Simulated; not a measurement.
# K4Pb2Cd2, HSE06: a self-consistent calculation at fixed positions

Program: an electronic-structure code (development build), plane waves with its own PAW datasets. The cell is strained, with displaced atoms. It was generated, and needn't be a real material.

## Input

Lengths are in Å, energies in eV and positions fractional. Keys for the starting density, mixing and convergence are left out.

```yaml
crystal:
  lattice:
    - [-6.731793, -0.103186, -0.056088]
    - [-0.02115, -4.167306, 5.285607]
    - [0.116294, 4.350936, 5.429796]
  atoms:
    - { symbol: K, position: [0.73353, 0.320102, 0.035083] }
    - { symbol: K, position: [0.248115, 0.011341, 0.318287] }
    - { symbol: K, position: [0.766331, 0.9423, 0.688064] }
    - { symbol: K, position: [0.263378, 0.676663, 0.949183] }
    - { symbol: Pb, position: [0.748895, 0.779281, 0.219234] }
    - { symbol: Pb, position: [0.248066, 0.227355, 0.770215] }
    - { symbol: Cd, position: [0.991958, 0.489245, 0.479544] }
    - { symbol: Cd, position: [0.498738, 0.466196, 0.499769] }
kpoints:
  mp_grid: { grid: [2, 2, 2], shift: [0, 0, 0] }
magnetization:
  spin_polarized: false
scf:
  occupations: { method: methfessel_paxton, width: 0.2319 }
hamiltonian:
  pseudopotentials: { kind: paw }
  xc: hse06
basis:
  ecutwfc: 420
```

## Result

The hybrid ran on the mesh above. Its free energy and density were then corrected to a 3×3×3 mesh, by adding the change that a PBE run showed between the two meshes.

- Free energy: -46492.4779 eV per cell, -5811.5597 eV per atom (its zero depends on the PAW datasets)
- Valence electrons: 104
- k-points at the start of the run: 8
- Spin: not polarised

Electrons near each atom are the smooth valence density's integral over a sphere (radii in Å: K 1.40, Pb 1.40, Cd 1.40). The spheres may overlap, only waves up to 11 Å⁻¹ are summed, and the values aren't ionic charges.

| Atom | Electrons |
|---|---|
| K 1 | 7.83 |
| K 2 | 7.83 |
| K 3 | 7.83 |
| K 4 | 7.83 |
| Pb 5 | 12.08 |
| Pb 6 | 12.11 |
| Cd 7 | 18.71 |
| Cd 8 | 18.68 |

Long-wave Fourier components of the smooth valence density, as its integral over the cell times exp(-iG·r), in electrons:

| h k l | d, Å | Re | Im |
|---|---|---|---|
| 0 0 1 | 6.775 | -23.8 | -1.40 |
| 1 0 0 | 6.729 | -0.53 | 0.72 |
| 0 1 0 | 6.557 | -23.8 | -3.02 |
| 0 1 1 | 5.355 | 39.1 | 5.78 |
| 1 0 -1 | 4.860 | -14.3 | 1.83 |
| 1 1 0 | 4.729 | -11.1 | 1.96 |
| 1 0 1 | 4.693 | 11.2 | -0.96 |
| 1 -1 0 | 4.664 | 12.9 | -3.17 |
| 0 1 -1 | 4.256 | 7.88 | 3.12 |
| 1 -1 -1 | 4.224 | 1.16 | -0.31 |
| 1 1 1 | 4.157 | -0.41 | 0.22 |
| 1 1 -1 | 3.648 | 17.6 | -2.18 |
| 1 -1 1 | 3.547 | -16.6 | 6.87 |
| 0 0 2 | 3.388 | 14.6 | 3.92 |

This state isn't known to be the ground state.
